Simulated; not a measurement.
# Ca2Cr4O8, PBE +U: a self-consistent calculation at fixed positions

Program: an electronic-structure code (development build), plane waves with its own PAW datasets. The cell is a known structure type with other elements put in, at an estimated volume. It was generated, and needn't be a real material.

## Input

Lengths are in Å, energies in eV and positions fractional. Keys for the starting density, mixing and convergence are left out.

```yaml
crystal:
  lattice:
    - [-3.15331699, 3.15331699, 4.06949358]
    - [3.15331699, -3.15331699, 4.06949358]
    - [3.15331699, 3.15331699, -4.06949358]
  atoms:
    - { symbol: Ca, position: [0.625, 0.375, 0.25] }
    - { symbol: Ca, position: [0.375, 0.625, 0.75] }
    - { symbol: Cr, position: [0.0, 0.0, 0.0] }
    - { symbol: Cr, position: [0.0, 0.5, 0.0] }
    - { symbol: Cr, position: [0.5, 0.0, 0.5] }
    - { symbol: Cr, position: [0.0, 0.0, 0.5] }
    - { symbol: O, position: [0.78867, 0.25374, 0.53493] }
    - { symbol: O, position: [0.25374, 0.21881, 0.46507] }
    - { symbol: O, position: [0.21881, 0.25374, 0.96507] }
    - { symbol: O, position: [0.25374, 0.78867, 0.03493] }
    - { symbol: O, position: [0.21133, 0.74626, 0.46507] }
    - { symbol: O, position: [0.74626, 0.21133, 0.96507] }
    - { symbol: O, position: [0.78119, 0.74626, 0.03493] }
    - { symbol: O, position: [0.74626, 0.78119, 0.53493] }
kpoints:
  mp_grid: { grid: [4, 4, 4], shift: [0.0, 0.0, 0.0] }
magnetization:
  spin_polarized: true
scf:
  occupations: { method: fermi_dirac, width: 0.0335 }
hamiltonian:
  pseudopotentials: { kind: paw }
  xc: pbe
  hubbard:
    projectors: all-electron-ortho-atomic
    sites: [{ species: Cr, l: d, u_eff: 5.66 }]
total_charge: -2
basis:
  ecutwfc: 420
```

## Result

- Free energy: -21658.8310 eV per cell, -1547.0594 eV per atom (its zero depends on the PAW datasets)
- Energy extrapolated to zero smearing: -21658.8191 eV per cell
- Valence electrons: 126
- k-points at the start of the run: 36 (the crystal's symmetry wasn't imposed)
- Spin: collinear
- Total spin moment of the cell: about 0.0 μB

Electrons near each atom are the smooth valence density's integral over a sphere (radii in Å: Ca 1.40, Cr 1.40, O 0.95). The spheres may overlap, only waves up to 11 Å⁻¹ are summed, and the values aren't ionic charges. The spin moments are the program's own, from other spheres that don't overlap.

| Atom | Electrons | Spin moment, μB |
|---|---|---|
| Ca 1 | 9.37 | 0.00 |
| Ca 2 | 9.37 | 0.00 |
| Cr 3 | 13.71 | -2.94 |
| Cr 4 | 13.71 | 2.94 |
| Cr 5 | 13.71 | -2.94 |
| Cr 6 | 13.71 | 2.94 |
| O 7 | 5.80 | -0.03 |
| O 8 | 5.80 | 0.03 |
| O 9 | 5.80 | -0.03 |
| O 10 | 5.80 | 0.03 |
| O 11 | 5.80 | -0.03 |
| O 12 | 5.80 | 0.03 |
| O 13 | 5.80 | -0.03 |
| O 14 | 5.80 | 0.03 |

Long-wave Fourier components of the smooth valence density, as its integral over the cell times exp(-iG·r), in electrons:

| h k l | d, Å | Re | Im |
|---|---|---|---|
| 0 1 -1 | 4.985 | -16.8 | 0.00 |
| 1 0 0 | 4.985 | 16.8 | 0.00 |
| 0 1 0 | 4.985 | 16.8 | 0.00 |
| 1 0 -1 | 4.985 | 16.8 | 0.00 |
| 1 -1 1 | 3.153 | -13.7 | 0.00 |
| 1 -1 -1 | 3.153 | 13.7 | 0.00 |
| 0 2 -1 | 3.006 | -11.1 | 0.00 |
| 2 0 -1 | 3.006 | 11.1 | 0.00 |
| 1 1 0 | 3.006 | 11.1 | 0.00 |
| 1 1 -2 | 3.006 | -11.1 | 0.00 |
| 0 1 1 | 2.665 | -20.6 | 0.00 |
| 0 1 -2 | 2.665 | 20.6 | 0.00 |
| 1 0 1 | 2.665 | 20.6 | 0.00 |
| 1 0 -2 | 2.665 | 20.6 | 0.00 |

This state isn't known to be the ground state.
